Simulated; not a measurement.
# Rb2SbNaCl6, a composed functional: a self-consistent calculation at fixed positions

Program: an electronic-structure code (development build), plane waves with its own PAW datasets. The cell is a known structure type with other elements put in, at an estimated volume. It was generated, and needn't be a real material.

## Input

Lengths are in Å, energies in eV and positions fractional. Keys for the starting density, mixing and convergence are left out.

```yaml
crystal:
  lattice:
    - [0.0, 5.232532, 5.232532]
    - [5.232532, 0.0, 5.232532]
    - [5.232532, 5.232532, 0.0]
  atoms:
    - { symbol: Rb, position: [0.25, 0.25, 0.25] }
    - { symbol: Rb, position: [0.75, 0.75, 0.75] }
    - { symbol: Sb, position: [0.0, 0.0, 0.0] }
    - { symbol: Na, position: [0.5, 0.5, 0.5] }
    - { symbol: Cl, position: [0.75373, 0.24627, 0.24627] }
    - { symbol: Cl, position: [0.24627, 0.75373, 0.24627] }
    - { symbol: Cl, position: [0.24627, 0.75373, 0.75373] }
    - { symbol: Cl, position: [0.75373, 0.24627, 0.75373] }
    - { symbol: Cl, position: [0.24627, 0.24627, 0.75373] }
    - { symbol: Cl, position: [0.75373, 0.75373, 0.24627] }
kpoints:
  mp_grid: { grid: [3, 3, 3], shift: [0.0, 0.0, 0.0] }
magnetization:
  spin_polarized: false
scf:
  occupations: { method: fermi_dirac }
  lower_state_search: "off"
hamiltonian:
  pseudopotentials: { kind: paw }
  xc:
    exchange: { pbe: { weight: 1.0, kappa: 1.128, mu: 0.1658 } }
    correlation: lda
basis:
  ecutwfc: 420
```

## Result

- Free energy: -21090.1318 eV per cell, -2109.0132 eV per atom (its zero depends on the PAW datasets)
- Energy extrapolated to zero smearing: -21090.1318 eV per cell
- Valence electrons: 84
- k-points at the start of the run: 4
- Spin: not polarised

Electrons near each atom are the smooth valence density's integral over a sphere (radii in Å: Rb 1.40, Sb 1.40, Na 1.40, Cl 1.28). The spheres may overlap, only waves up to 11 Å⁻¹ are summed, and the values aren't ionic charges.

| Atom | Electrons |
|---|---|
| Rb 1 | 7.43 |
| Rb 2 | 7.43 |
| Sb 3 | 12.92 |
| Na 4 | 8.37 |
| Cl 5 | 6.28 |
| Cl 6 | 6.28 |
| Cl 7 | 6.28 |
| Cl 8 | 6.28 |
| Cl 9 | 6.28 |
| Cl 10 | 6.28 |

Long-wave Fourier components of the smooth valence density, as its integral over the cell times exp(-iG·r), in electrons:

| h k l | d, Å | Re | Im |
|---|---|---|---|
| 0 0 1 | 6.042 | 5.37 | 0.00 |
| 0 1 0 | 6.042 | 5.37 | 0.00 |
| 1 0 0 | 6.042 | 5.37 | 0.00 |
| 1 1 1 | 6.042 | 5.37 | 0.00 |
| 0 1 1 | 5.232 | 18.0 | 0.00 |
| 1 0 1 | 5.232 | 18.0 | 0.00 |
| 1 1 0 | 5.232 | 18.0 | 0.00 |
| 0 1 -1 | 3.700 | 18.6 | 0.00 |
| 1 0 -1 | 3.700 | 18.6 | 0.00 |
| 1 1 2 | 3.700 | 18.6 | 0.00 |
| 1 -1 0 | 3.700 | 18.6 | 0.00 |
| 1 2 1 | 3.700 | 18.6 | 0.00 |
| 2 1 1 | 3.700 | 18.6 | 0.00 |
| 0 1 2 | 3.155 | 2.17 | 0.00 |

This state isn't known to be the ground state.
